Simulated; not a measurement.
# VF6Cs2Tl, PBE: a self-consistent calculation at fixed positions

Program: an electronic-structure code (development build), plane waves with its own PAW datasets. The cell is disordered. It was generated, and needn't be a real material.

## Input

Lengths are in Å, energies in eV and positions fractional. Keys for the starting density, mixing and convergence are left out.

```yaml
crystal:
  lattice:
    - [5.691885, 0.23748, -0.905536]
    - [0.443095, 6.149393, -0.64989]
    - [1.4313, 0.816891, 5.636231]
  atoms:
    - { symbol: V, position: [0.918962, 0.004826, 0.283983] }
    - { symbol: F, position: [0.83612, 0.868922, 0.694444] }
    - { symbol: F, position: [0.714161, 0.436672, 0.738316] }
    - { symbol: F, position: [0.895073, 0.388186, 0.399304] }
    - { symbol: F, position: [0.113037, 0.657514, 0.419188] }
    - { symbol: F, position: [0.968856, 0.743956, 0.937239] }
    - { symbol: F, position: [0.882884, 0.639393, 0.254982] }
    - { symbol: Cs, position: [0.369086, 0.231098, 0.513115] }
    - { symbol: Cs, position: [0.457083, 0.767035, 0.030613] }
    - { symbol: Tl, position: [0.076796, 0.377099, 0.029497] }
kpoints:
  mp_grid: { grid: [3, 3, 3], shift: [0.0, 0.0, 0.0] }
magnetization:
  spin_polarized: false
scf:
  occupations: { method: fermi_dirac }
  lower_state_search: "off"
hamiltonian:
  pseudopotentials: { kind: paw }
  xc: pbe
basis:
  ecutwfc: 420
```

## Result

- Free energy: -30538.4898 eV per cell, -3053.8490 eV per atom (its zero depends on the PAW datasets)
- Energy extrapolated to zero smearing: -30538.2756 eV per cell
- Valence electrons: 86
- k-points at the start of the run: 14
- Spin: not polarised

Electrons near each atom are the smooth valence density's integral over a sphere (radii in Å: V 1.40, F 0.96, Cs 1.40, Tl 1.40). The spheres may overlap, only waves up to 11 Å⁻¹ are summed, and the values aren't ionic charges.

| Atom | Electrons |
|---|---|
| V 1 | 11.48 |
| F 2 | 6.57 |
| F 3 | 6.61 |
| F 4 | 6.64 |
| F 5 | 6.64 |
| F 6 | 6.63 |
| F 7 | 6.71 |
| Cs 8 | 6.70 |
| Cs 9 | 6.71 |
| Tl 10 | 11.27 |

Long-wave Fourier components of the smooth valence density, as its integral over the cell times exp(-iG·r), in electrons:

| h k l | d, Å | Re | Im |
|---|---|---|---|
| 0 1 0 | 6.143 | -9.98 | 7.51 |
| 0 0 1 | 5.840 | -0.10 | -11.6 |
| 1 0 0 | 5.698 | 32.1 | 11.8 |
| 1 1 0 | 4.461 | -9.49 | 7.78 |
| 0 1 1 | 4.327 | -2.29 | 4.38 |
| 1 0 1 | 4.274 | -2.34 | -19.0 |
| 0 1 -1 | 4.144 | -3.37 | 8.33 |
| 1 -1 0 | 3.942 | 1.12 | -4.30 |
| 1 0 -1 | 3.908 | 4.39 | 11.0 |
| 1 1 1 | 3.732 | -5.87 | -6.08 |
| 1 1 -1 | 3.384 | -6.09 | -6.57 |
| 1 -1 1 | 3.321 | 8.13 | 12.2 |
| 1 -1 -1 | 3.217 | -5.79 | 4.04 |
| 0 2 0 | 3.071 | -2.10 | 10.5 |

This state isn't known to be the ground state.
